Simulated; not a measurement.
# B2Pb2, PBE: a self-consistent calculation at fixed positions

Program: an electronic-structure code (development build), plane waves with its own PAW datasets. The cell is a known structure type with other elements put in, at an estimated volume. It was generated, and needn't be a real material.

## Input

Lengths are in Å, energies in eV and positions fractional. Keys for the starting density, mixing and convergence are left out.

```yaml
crystal:
  lattice:
    - [4.331758, 0.0, 0.0]
    - [0.0, 4.331758, 0.0]
    - [0.0, 0.0, 4.227546]
  atoms:
    - { symbol: B, position: [0.0, 0.0, 0.0] }
    - { symbol: B, position: [0.5, 0.5, 0.0] }
    - { symbol: Pb, position: [0.0, 0.5, 0.3918] }
    - { symbol: Pb, position: [0.5, 0.0, 0.6082] }
kpoints:
  mp_grid: { grid: [4, 4, 4], shift: [0.5, 0.5, 0.5] }
magnetization:
  spin_polarized: false
scf:
  occupations: { method: gaussian, width: 0.082 }
  lower_state_search: "off"
hamiltonian:
  pseudopotentials: { kind: paw }
  xc: pbe
basis:
  ecutwfc: 420
```

## Result

- Free energy: -24118.1246 eV per cell, -6029.5312 eV per atom (its zero depends on the PAW datasets)
- Energy extrapolated to zero smearing: -24118.1161 eV per cell
- Valence electrons: 34
- k-points at the start of the run: 6
- Spin: not polarised

Electrons near each atom are the smooth valence density's integral over a sphere (radii in Å: B 1.15, Pb 1.40). The spheres may overlap, only waves up to 11 Å⁻¹ are summed, and the values aren't ionic charges.

| Atom | Electrons |
|---|---|
| B 1 | 2.18 |
| B 2 | 2.18 |
| Pb 3 | 12.02 |
| Pb 4 | 12.02 |

Long-wave Fourier components of the smooth valence density, as its integral over the cell times exp(-iG·r), in electrons:

| h k l | d, Å | Re | Im |
|---|---|---|---|
| 0 0 1 | 4.228 | -11.4 | 0.00 |
| 1 1 0 | 3.063 | -12.6 | 0.00 |
| 1 -1 0 | 3.063 | -12.6 | 0.00 |
| 0 1 1 | 3.026 | 0.00 | 9.40 |
| 0 1 -1 | 3.026 | 0.00 | -9.40 |
| 1 0 1 | 3.026 | 0.00 | -9.40 |
| 1 0 -1 | 3.026 | 0.00 | 9.40 |
| 1 1 1 | 2.480 | 10.9 | 0.00 |
| 1 1 -1 | 2.480 | 10.9 | 0.00 |
| 1 -1 1 | 2.480 | 10.9 | 0.00 |
| 1 -1 -1 | 2.480 | 10.9 | 0.00 |
| 0 2 0 | 2.166 | 10.8 | 0.00 |
| 2 0 0 | 2.166 | 10.8 | 0.00 |
| 0 0 2 | 2.114 | 2.88 | 0.00 |

This state isn't known to be the ground state.
